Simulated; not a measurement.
# O7Mg2P2Sb, a composed functional: a self-consistent calculation at fixed positions

Program: an electronic-structure code (development build), plane waves with its own PAW datasets. The cell is a crystal's, with a point defect. It was generated, and needn't be a real material.

## Input

Lengths are in Å, energies in eV and positions fractional. Keys for the starting density, mixing and convergence are left out.

```yaml
crystal:
  lattice:
    - [3.532064, 4.400286, -0.057837]
    - [3.400915, -4.297489, -0.064035]
    - [1.254215, 0.014104, -4.658121]
  atoms:
    - { symbol: O, position: [0.027296, 0.995097, 0.027195] }
    - { symbol: O, position: [0.418624, 0.083799, 0.283357] }
    - { symbol: O, position: [0.923899, 0.61355, 0.708441] }
    - { symbol: O, position: [0.627489, 0.920689, 0.736378] }
    - { symbol: O, position: [0.091136, 0.403524, 0.280778] }
    - { symbol: Mg, position: [0.27798, 0.685034, 0.48126] }
    - { symbol: Mg, position: [0.703662, 0.274574, 0.486692] }
    - { symbol: P, position: [0.21176, 0.211212, 0.075495] }
    - { symbol: P, position: [0.790949, 0.772503, 0.922673] }
    - { symbol: O, position: [0.419728, 0.410525, 0.785988] }
    - { symbol: O, position: [0.615158, 0.62834, 0.22477] }
    - { symbol: Sb, position: [0.221945, 0.199808, 0.569903] }
kpoints:
  mp_grid: { grid: [4, 4, 4], shift: [0.5, 0.0, 0.0] }
magnetization:
  spin_polarized: false
scf:
  occupations: { method: fermi_dirac }
  lower_state_search: "off"
hamiltonian:
  pseudopotentials: { kind: paw }
  xc: { exchange: r2scan, correlation: pbe }
basis:
  ecutwfc: 500
```

## Result

- Free energy: -15842.4539 eV per cell, -1320.2045 eV per atom (its zero depends on the PAW datasets)
- Energy extrapolated to zero smearing: -15842.3751 eV per cell
- Valence electrons: 87
- k-points at the start of the run: 32
- Spin: not polarised

Electrons near each atom are the smooth valence density's integral over a sphere (radii in Å: O 0.95, Mg 1.40, P 1.39, Sb 1.40). The spheres may overlap, only waves up to 11 Å⁻¹ are summed, and the values aren't ionic charges.

| Atom | Electrons |
|---|---|
| O 1 | 6.10 |
| O 2 | 5.88 |
| O 3 | 5.82 |
| O 4 | 5.83 |
| O 5 | 5.90 |
| Mg 6 | 9.32 |
| Mg 7 | 9.21 |
| P 8 | 8.03 |
| P 9 | 7.57 |
| O 10 | 5.90 |
| O 11 | 5.89 |
| Sb 12 | 14.24 |

Long-wave Fourier components of the smooth valence density, as its integral over the cell times exp(-iG·r), in electrons:

| h k l | d, Å | Re | Im |
|---|---|---|---|
| 1 0 0 | 5.364 | -2.76 | -11.4 |
| 0 1 0 | 5.214 | -1.67 | -10.4 |
| 0 0 1 | 4.635 | -18.5 | 2.52 |
| 1 -1 0 | 4.347 | 10.2 | -1.26 |
| 1 0 1 | 3.969 | 1.87 | 9.80 |
| 0 1 1 | 3.914 | 3.59 | 10.6 |
| 1 1 0 | 3.330 | -9.02 | -0.85 |
| 1 0 -1 | 3.176 | 7.66 | 6.92 |
| 1 -1 -1 | 3.175 | 13.3 | -5.37 |
| 1 -1 1 | 3.167 | 15.8 | 5.29 |
| 1 1 1 | 3.149 | -10.8 | -3.14 |
| 0 1 -1 | 3.141 | 7.25 | 7.80 |
| 2 -1 0 | 2.687 | 6.25 | -8.65 |
| 2 0 0 | 2.682 | -8.59 | -7.44 |

This state isn't known to be the ground state.
